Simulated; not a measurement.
# Ta2O7K2Sr, PBE: a self-consistent calculation at fixed positions

Program: an electronic-structure code (development build), plane waves with its own PAW datasets. The cell is strained, with displaced atoms. It was generated, and needn't be a real material.

## Input

Lengths are in Å, energies in eV and positions fractional. Keys for the starting density, mixing and convergence are left out.

```yaml
crystal:
  lattice:
    - [-0.082155, 3.918951, 0.027059]
    - [3.898005, -0.082155, -0.019113]
    - [1.960157, 1.844452, -10.894583]
  atoms:
    - { symbol: Ta, position: [0.402051, 0.403079, 0.195298] }
    - { symbol: Ta, position: [0.604211, 0.59758, 0.806924] }
    - { symbol: O, position: [0.678529, 0.682857, 0.639282] }
    - { symbol: O, position: [0.312845, 0.31385, 0.36149] }
    - { symbol: O, position: [0.510286, 0.503485, 0.995798] }
    - { symbol: O, position: [0.082923, 0.590338, 0.825272] }
    - { symbol: O, position: [0.581946, 0.080999, 0.828327] }
    - { symbol: O, position: [0.90853, 0.413569, 0.174315] }
    - { symbol: O, position: [0.414868, 0.925406, 0.168509] }
    - { symbol: K, position: [0.20347, 0.190327, 0.611135] }
    - { symbol: K, position: [0.811434, 0.792824, 0.389097] }
    - { symbol: Sr, position: [0.005411, 0.993616, 0.998323] }
kpoints:
  mp_grid: { grid: [5, 5, 2], shift: [0.5, 0.5, 0.5] }
magnetization:
  spin_polarized: false
scf:
  occupations: { method: cold, width: 0.0523 }
  lower_state_search: "off"
hamiltonian:
  pseudopotentials: { kind: paw }
  xc: pbe
basis:
  ecutwfc: 420
```

## Result

- Free energy: -30471.3902 eV per cell, -2539.2825 eV per atom (its zero depends on the PAW datasets)
- Energy extrapolated to zero smearing: -30471.3902 eV per cell
- Valence electrons: 96
- k-points at the start of the run: 25
- Spin: not polarised

Electrons near each atom are the smooth valence density's integral over a sphere (radii in Å: Ta 1.40, O 0.95, K 1.40, Sr 1.40). The spheres may overlap, only waves up to 11 Å⁻¹ are summed, and the values aren't ionic charges.

| Atom | Electrons |
|---|---|
| Ta 1 | 12.20 |
| Ta 2 | 12.29 |
| O 3 | 5.76 |
| O 4 | 5.77 |
| O 5 | 5.76 |
| O 6 | 5.84 |
| O 7 | 5.84 |
| O 8 | 5.82 |
| O 9 | 5.83 |
| K 10 | 7.89 |
| K 11 | 7.89 |
| Sr 12 | 8.09 |

Long-wave Fourier components of the smooth valence density, as the integral over the cell of the density times exp(-iG·r), in electrons:

| h k l | d, Å | Re | Im |
|---|---|---|---|
| 0 0 1 | 10.897 | 14.0 | 0.32 |
| 0 0 2 | 5.449 | -14.2 | 0.52 |
| 1 0 0 | 3.863 | -12.6 | 0.26 |
| 1 0 1 | 3.845 | -13.0 | 0.16 |
| 0 1 1 | 3.841 | -12.9 | 0.59 |
| 0 1 0 | 3.828 | -12.4 | 0.48 |
| 0 0 3 | 3.632 | -7.85 | 0.48 |
| 1 0 -1 | 3.467 | 3.94 | 0.88 |
| 0 1 2 | 3.446 | 3.81 | -0.35 |
| 1 0 2 | 3.428 | 3.28 | 0.55 |
| 0 1 -1 | 3.420 | 5.03 | 0.01 |
| 1 0 -2 | 2.933 | 14.6 | -0.76 |
| 0 1 3 | 2.918 | 14.9 | 0.10 |
| 1 0 3 | 2.894 | 14.4 | -1.14 |

This state isn't known to be the ground state.
